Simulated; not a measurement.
# Cs2Er2Co2Te6, PBE: a self-consistent calculation at fixed positions

Program: an electronic-structure code (development build), plane waves with its own PAW datasets. The cell is a known structure type with other elements put in, then strained and with its atoms displaced. It was generated, and needn't be a real material.

## Input

Lengths are in Å, energies in eV and positions fractional. Keys for the starting density, mixing and convergence are left out.

```yaml
crystal:
  lattice:
    - [4.326595, 0.032839, -0.019356]
    - [2.100389, -8.200778, -0.02176]
    - [0.0512, -0.016683, -11.470893]
  atoms:
    - { symbol: Cs, position: [0.736433, 0.512135, 0.731795] }
    - { symbol: Cs, position: [0.217845, 0.490553, 0.230233] }
    - { symbol: Er, position: [0.059989, 0.002621, 0.001551] }
    - { symbol: Er, position: [0.999162, 0.000623, 0.516047] }
    - { symbol: Co, position: [0.418399, 0.103535, 0.738055] }
    - { symbol: Co, position: [0.479436, 0.897765, 0.241522] }
    - { symbol: Te, position: [0.391261, 0.240829, 0.949701] }
    - { symbol: Te, position: [0.629846, 0.74717, 0.433341] }
    - { symbol: Te, position: [0.642895, 0.740966, 0.05624] }
    - { symbol: Te, position: [0.379354, 0.246316, 0.563802] }
    - { symbol: Te, position: [0.021084, 0.880646, 0.750826] }
    - { symbol: Te, position: [0.95792, 0.101797, 0.258812] }
kpoints:
  mp_grid: { grid: [4, 3, 2], shift: [0.0, 0.0, 0.0] }
magnetization:
  spin_polarized: false
scf:
  occupations: { method: fermi_dirac, width: 0.0427 }
  lower_state_search: "off"
hamiltonian:
  pseudopotentials: { kind: paw }
  xc: pbe
basis:
  ecutwfc: 420
```

## Result

- Free energy: -87653.1652 eV per cell, -7304.4304 eV per atom (its zero depends on the PAW datasets)
- Energy extrapolated to zero smearing: -87652.9920 eV per cell
- Valence electrons: 192
- k-points at the start of the run: 14
- Spin: not polarised

Electrons near each atom are the smooth valence density's integral over a sphere (radii in Å: Cs 1.40, Er 1.40, Co 1.39, Te 1.40). The spheres may overlap, only waves up to 11 Å⁻¹ are summed, and the values aren't ionic charges.

| Atom | Electrons |
|---|---|
| Cs 1 | 6.70 |
| Cs 2 | 6.71 |
| Er 3 | 20.01 |
| Er 4 | 20.02 |
| Co 5 | 16.47 |
| Co 6 | 16.47 |
| Te 7 | 14.19 |
| Te 8 | 14.15 |
| Te 9 | 14.19 |
| Te 10 | 14.28 |
| Te 11 | 14.13 |
| Te 12 | 14.14 |

Long-wave Fourier components of the smooth valence density, as its integral over the cell times exp(-iG·r), in electrons:

| h k l | d, Å | Re | Im |
|---|---|---|---|
| 0 0 1 | 11.470 | -0.09 | 1.14 |
| 0 1 0 | 8.216 | 74.5 | 0.87 |
| 0 1 1 | 6.689 | 19.8 | 2.79 |
| 0 1 -1 | 6.670 | -21.6 | -0.23 |
| 0 0 2 | 5.735 | 7.66 | -10.0 |
| 0 1 2 | 4.710 | 1.19 | -5.17 |
| 0 1 -2 | 4.696 | 6.10 | 0.28 |
| 1 0 0 | 4.199 | -3.16 | -11.3 |
| 1 1 0 | 4.168 | -5.64 | -11.3 |
| 0 2 0 | 4.108 | 8.73 | -4.12 |
| 1 0 1 | 3.954 | 10.7 | -4.06 |
| 1 0 -1 | 3.933 | -14.0 | -7.89 |
| 1 1 1 | 3.929 | -27.3 | -6.75 |
| 1 1 -1 | 3.905 | 23.5 | -3.50 |

This state isn't known to be the ground state.
